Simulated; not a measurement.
# Si4Mg4Ba2, r2SCAN: a self-consistent calculation at fixed positions

Program: an electronic-structure code (development build), plane waves with its own PAW datasets. The cell is a known structure type with other elements put in, at an estimated volume. It was generated, and needn't be a real material.

## Input

Lengths are in Å, energies in eV and positions fractional. Keys for the starting density, mixing and convergence are left out.

```yaml
crystal:
  lattice:
    - [4.593558, 0.0, 0.0]
    - [0.0, 4.593558, 0.0]
    - [0.0, 0.0, 11.125598]
  atoms:
    - { symbol: Si, position: [0.0, 0.5, 0.867] }
    - { symbol: Si, position: [0.5, 0.0, 0.133] }
    - { symbol: Mg, position: [0.0, 0.0, 0.0] }
    - { symbol: Mg, position: [0.5, 0.5, 0.0] }
    - { symbol: Mg, position: [0.0, 0.5, 0.631] }
    - { symbol: Mg, position: [0.5, 0.0, 0.369] }
    - { symbol: Ba, position: [0.0, 0.5, 0.253] }
    - { symbol: Ba, position: [0.5, 0.0, 0.747] }
    - { symbol: Si, position: [0.0, 0.0, 0.5] }
    - { symbol: Si, position: [0.5, 0.5, 0.5] }
kpoints:
  mp_grid: { grid: [4, 4, 2], shift: [0.5, 0.5, 0.0] }
magnetization:
  spin_polarized: false
scf:
  occupations: { method: fermi_dirac }
  lower_state_search: "off"
hamiltonian:
  pseudopotentials: { kind: paw }
  xc: r2scan
basis:
  ecutwfc: 500
```

## Result

- Free energy: -22194.0213 eV per cell, -2219.4021 eV per atom (its zero depends on the PAW datasets)
- Energy extrapolated to zero smearing: -22193.9593 eV per cell
- Valence electrons: 76
- k-points at the start of the run: 6
- Spin: not polarised

Electrons near each atom are the smooth valence density's integral over a sphere (radii in Å: Si 1.40, Mg 1.40, Ba 1.40). The spheres may overlap, only waves up to 11 Å⁻¹ are summed, and the values aren't ionic charges.

| Atom | Electrons |
|---|---|
| Si 1 | 3.30 |
| Si 2 | 3.30 |
| Mg 3 | 9.00 |
| Mg 4 | 9.00 |
| Mg 5 | 9.07 |
| Mg 6 | 9.07 |
| Ba 7 | 7.39 |
| Ba 8 | 7.39 |
| Si 9 | 3.11 |
| Si 10 | 3.11 |

Long-wave Fourier components of the smooth valence density, as the integral over the cell of the density times exp(-iG·r), in electrons:

| h k l | d, Å | Re | Im |
|---|---|---|---|
| 0 0 1 | 11.126 | 3.47 | 0.00 |
| 0 0 2 | 5.563 | 7.25 | 0.00 |
| 0 1 1 | 4.246 | 0.00 | -4.24 |
| 0 1 -1 | 4.246 | 0.00 | 4.24 |
| 1 0 1 | 4.246 | 0.00 | 4.24 |
| 1 0 -1 | 4.246 | 0.00 | -4.24 |
| 0 0 3 | 3.708 | 21.7 | 0.00 |
| 0 1 2 | 3.542 | 0.00 | 11.4 |
| 0 1 -2 | 3.542 | 0.00 | -11.4 |
| 1 0 2 | 3.542 | 0.00 | -11.4 |
| 1 0 -2 | 3.542 | 0.00 | 11.4 |
| 1 1 0 | 3.248 | -7.73 | 0.00 |
| 1 -1 0 | 3.248 | -7.73 | 0.00 |
| 1 1 1 | 3.118 | 20.2 | 0.00 |

This state isn't known to be the ground state.
